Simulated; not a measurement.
# Rh2Bi4, a composed functional +U: a self-consistent calculation at fixed positions

Program: an electronic-structure code (development build), plane waves with its own PAW datasets. The cell is a known structure type with other elements put in, then strained and with its atoms displaced. It was generated, and needn't be a real material.

## Input

Lengths are in Å, energies in eV and positions fractional. Keys for the starting density, mixing and convergence are left out.

```yaml
crystal:
  lattice:
    - [-0.012664, 4.18238, 0.008334]
    - [6.655628, -2.111257, 0.030151]
    - [1.062088, -0.014453, -5.579054]
  atoms:
    - { symbol: Rh, position: [0.204839, 0.466375, 0.616272] }
    - { symbol: Rh, position: [0.792593, 0.515415, 0.345473] }
    - { symbol: Bi, position: [0.388347, 0.829091, 0.321658] }
    - { symbol: Bi, position: [0.587166, 0.162956, 0.699257] }
    - { symbol: Bi, position: [0.194183, 0.326816, 0.17517] }
    - { symbol: Bi, position: [0.858623, 0.680385, 0.815607] }
kpoints:
  mp_grid: { grid: [5, 3, 3], shift: [0.0, 0.0, 0.0] }
magnetization:
  spin_polarized: false
scf:
  occupations: { method: methfessel_paxton, width: 0.0735 }
  lower_state_search: "off"
hamiltonian:
  pseudopotentials: { kind: paw }
  xc: { exchange: r2scan, correlation: pbesol }
  hubbard: { projectors: atomic, sites: [{ species: Rh, l: d, u_eff: 2.18 }] }
basis:
  ecutwfc: 500
```

## Result

- Free energy: -62547.6587 eV per cell, -10424.6098 eV per atom (its zero depends on the PAW datasets)
- Energy extrapolated to zero smearing: -62547.6592 eV per cell
- Valence electrons: 94
- k-points at the start of the run: 23
- Spin: not polarised

Electrons near each atom are the smooth valence density's integral over a sphere (radii in Å: Rh 1.40, Bi 1.40). The spheres may overlap, only waves up to 11 Å⁻¹ are summed, and the values aren't ionic charges.

| Atom | Electrons |
|---|---|
| Rh 1 | 16.58 |
| Rh 2 | 16.59 |
| Bi 3 | 12.82 |
| Bi 4 | 12.79 |
| Bi 5 | 12.84 |
| Bi 6 | 12.77 |

Eigenvalues of the Hubbard occupation matrices (for one spin):

- Rh 1 4d: 0.88 0.88 0.90 0.93 0.95
- Rh 2 4d: 0.87 0.89 0.91 0.93 0.95

Long-wave Fourier components of the smooth valence density, as its integral over the cell times exp(-iG·r), in electrons:

| h k l | d, Å | Re | Im |
|---|---|---|---|
| 0 1 0 | 6.538 | -28.9 | -1.17 |
| 0 0 1 | 5.584 | -18.1 | -1.45 |
| 0 1 1 | 4.688 | 12.6 | 3.08 |
| 1 -1 0 | 3.990 | -10.3 | -2.41 |
| 1 0 0 | 3.978 | 0.61 | -2.83 |
| 0 1 -1 | 3.910 | 6.53 | -3.32 |
| 1 -1 -1 | 3.341 | 9.71 | -1.83 |
| 1 0 1 | 3.322 | -1.36 | 2.96 |
| 0 2 0 | 3.269 | 2.86 | 2.54 |
| 1 0 -1 | 3.164 | 9.95 | 1.08 |
| 1 -1 1 | 3.159 | 13.4 | -3.10 |
| 0 2 1 | 3.076 | 5.11 | -4.76 |
| 1 -2 0 | 3.026 | -17.8 | 1.92 |
| 1 1 0 | 3.010 | -22.9 | 2.51 |

This state isn't known to be the ground state.
